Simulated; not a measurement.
# Ce3O3S2Cr, PBE: a self-consistent calculation at fixed positions

Program: an electronic-structure code (development build), plane waves with its own PAW datasets. The system is an isolated atom, molecule or cluster in a periodic box.

## Input

Lengths are in Å, energies in eV and positions fractional. Keys for the starting density, mixing and convergence are left out.

```yaml
crystal:
  lattice:
    - [10.425912, 0.0, 0.0]
    - [0.0, 11.558064, 0.0]
    - [0.0, 0.0, 11.522081]
  atoms:
    - { symbol: Ce, position: [0.650604599, 0.359405121, 0.59437248] }
    - { symbol: O, position: [0.552684993, 0.494452408, 0.48733541] }
    - { symbol: Ce, position: [0.348933529, 0.513006463, 0.570904164] }
    - { symbol: S, position: [0.361271235, 0.314754297, 0.404404981] }
    - { symbol: O, position: [0.455037697, 0.38686941, 0.68426275] }
    - { symbol: Ce, position: [0.651066471, 0.669813696, 0.5061475] }
    - { symbol: Cr, position: [0.505145729, 0.449867272, 0.331085385] }
    - { symbol: S, position: [0.35856583, 0.606991405, 0.31573725] }
    - { symbol: O, position: [0.442273829, 0.685245703, 0.598554929] }
kpoints:
  mp_grid: { grid: [1, 1, 1], shift: [0.0, 0.0, 0.0] }
magnetization:
  spin_polarized: false
scf:
  occupations: { method: fermi_dirac, width: 0.0237 }
  lower_state_search: "off"
hamiltonian:
  pseudopotentials: { kind: paw }
  xc: pbe
basis:
  ecutwfc: 420
```

## Result

- Free energy: -26610.5420 eV per cell, -2956.7269 eV per atom (its zero depends on the PAW datasets)
- Energy extrapolated to zero smearing: -26610.4936 eV per cell
- Valence electrons: 80
- k-points at the start of the run: 1
- Spin: not polarised

Electrons near each atom are the smooth valence density's integral over a sphere (radii in Å: Ce 1.40, O 0.95, S 1.32, Cr 1.40). The spheres may overlap, only waves up to 11 Å⁻¹ are summed, and the values aren't ionic charges.

| Atom | Electrons |
|---|---|
| Ce 1 | 9.37 |
| O 2 | 5.73 |
| Ce 3 | 9.39 |
| S 4 | 5.17 |
| O 5 | 5.55 |
| Ce 6 | 9.31 |
| Cr 7 | 13.30 |
| S 8 | 5.12 |
| O 9 | 5.52 |

Long-wave Fourier components of the smooth valence density, as its integral over the cell times exp(-iG·r), in electrons:

| h k l | d, Å | Re | Im |
|---|---|---|---|
| 0 1 0 | 11.558 | -55.8 | -2.46 |
| 0 0 1 | 11.522 | -56.7 | -0.82 |
| 1 0 0 | 10.426 | -56.8 | -2.07 |
| 0 1 1 | 8.160 | 39.2 | 1.96 |
| 0 1 -1 | 8.160 | 37.9 | -3.82 |
| 1 1 0 | 7.742 | 40.4 | 6.25 |
| 1 -1 0 | 7.742 | 41.2 | 0.70 |
| 1 0 1 | 7.731 | 34.5 | 0.34 |
| 1 0 -1 | 7.731 | 43.4 | -4.15 |
| 1 1 1 | 6.426 | -23.0 | -1.50 |
| 1 1 -1 | 6.426 | -27.6 | 1.33 |
| 1 -1 1 | 6.426 | -28.4 | -8.12 |
| 1 -1 -1 | 6.426 | -29.8 | 6.08 |
| 0 2 0 | 5.779 | 12.7 | 7.49 |

This state isn't known to be the ground state.
